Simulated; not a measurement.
# As2Mn2O7, a composed functional: a self-consistent calculation at fixed positions

Program: an electronic-structure code (development build), plane waves with its own PAW datasets. The cell is disordered. It was generated, and needn't be a real material.

## Input

Lengths are in Å, energies in eV and positions fractional. Keys for the starting density, mixing and convergence are left out.

```yaml
crystal:
  lattice:
    - [6.00229, -0.201034, -0.293405]
    - [-0.862137, 4.937567, 0.490995]
    - [0.12595, -0.521601, 4.78485]
  atoms:
    - { symbol: As, position: [0.776662, 0.391353, 0.775338] }
    - { symbol: As, position: [0.12222, 0.142994, 0.814985] }
    - { symbol: Mn, position: [0.483593, 0.737957, 0.386618] }
    - { symbol: Mn, position: [0.848739, 0.174861, 0.277619] }
    - { symbol: O, position: [0.46103, 0.390518, 0.012834] }
    - { symbol: O, position: [0.918375, 0.767015, 0.001507] }
    - { symbol: O, position: [0.141783, 0.897831, 0.275899] }
    - { symbol: O, position: [0.436198, 0.30294, 0.602036] }
    - { symbol: O, position: [0.272688, 0.644567, 0.902298] }
    - { symbol: O, position: [0.104445, 0.546338, 0.548706] }
    - { symbol: O, position: [0.24885, 0.285268, 0.28751] }
kpoints:
  mp_grid: { grid: [3, 4, 4], shift: [0.5, 0.5, 0.0] }
magnetization:
  spin_polarized: true
scf:
  occupations: { method: fermi_dirac }
hamiltonian:
  pseudopotentials: { kind: paw }
  xc:
    exchange: { pbe: { weight: 1.0, kappa: 0.924, mu: 0.274 } }
    correlation: { pbe: 1.0 }
basis:
  ecutwfc: 420
```

## Result

- Free energy: -21586.1386 eV per cell, -1962.3762 eV per atom (its zero depends on the PAW datasets)
- Energy extrapolated to zero smearing: -21586.0343 eV per cell
- Valence electrons: 102
- k-points at the start of the run: 24
- Spin: collinear
- Total spin moment of the cell: about -0.5 μB

Electrons near each atom are the smooth valence density's integral over a sphere (radii in Å: As 1.40, Mn 1.40, O 0.95). The spheres may overlap, only waves up to 11 Å⁻¹ are summed, and the values aren't ionic charges. The spin moments are the program's own, from other spheres that don't overlap.

| Atom | Electrons | Spin moment, μB |
|---|---|---|
| As 1 | 13.95 | 0.03 |
| As 2 | 13.66 | 0.04 |
| Mn 3 | 13.61 | 4.19 |
| Mn 4 | 13.89 | -3.79 |
| O 5 | 5.41 | -0.09 |
| O 6 | 5.43 | -0.08 |
| O 7 | 5.34 | -0.23 |
| O 8 | 5.48 | 0.06 |
| O 9 | 5.30 | -0.66 |
| O 10 | 5.40 | -0.09 |
| O 11 | 5.37 | 0.02 |

Long-wave Fourier components of the smooth valence density, as its integral over the cell times exp(-iG·r), in electrons:

| h k l | d, Å | Re | Im |
|---|---|---|---|
| 1 0 0 | 5.879 | 7.72 | -6.12 |
| 0 1 0 | 4.925 | -7.71 | -15.7 |
| 0 0 1 | 4.813 | -1.25 | 0.01 |
| 1 -1 0 | 4.236 | 4.61 | 7.89 |
| 1 0 -1 | 3.765 | 8.43 | -4.08 |
| 1 0 1 | 3.685 | 10.2 | 6.79 |
| 0 1 -1 | 3.474 | -9.45 | 9.62 |
| 1 1 0 | 3.438 | 19.2 | -13.7 |
| 0 1 1 | 3.412 | 10.9 | -16.1 |
| 1 -1 -1 | 3.180 | -9.15 | -12.1 |
| 1 -1 1 | 3.179 | 26.2 | -10.7 |
| 2 0 0 | 2.940 | -1.39 | 6.88 |
| 1 1 -1 | 2.832 | -0.64 | 10.7 |
| 2 -1 0 | 2.794 | -1.01 | -21.8 |

This state isn't known to be the ground state.
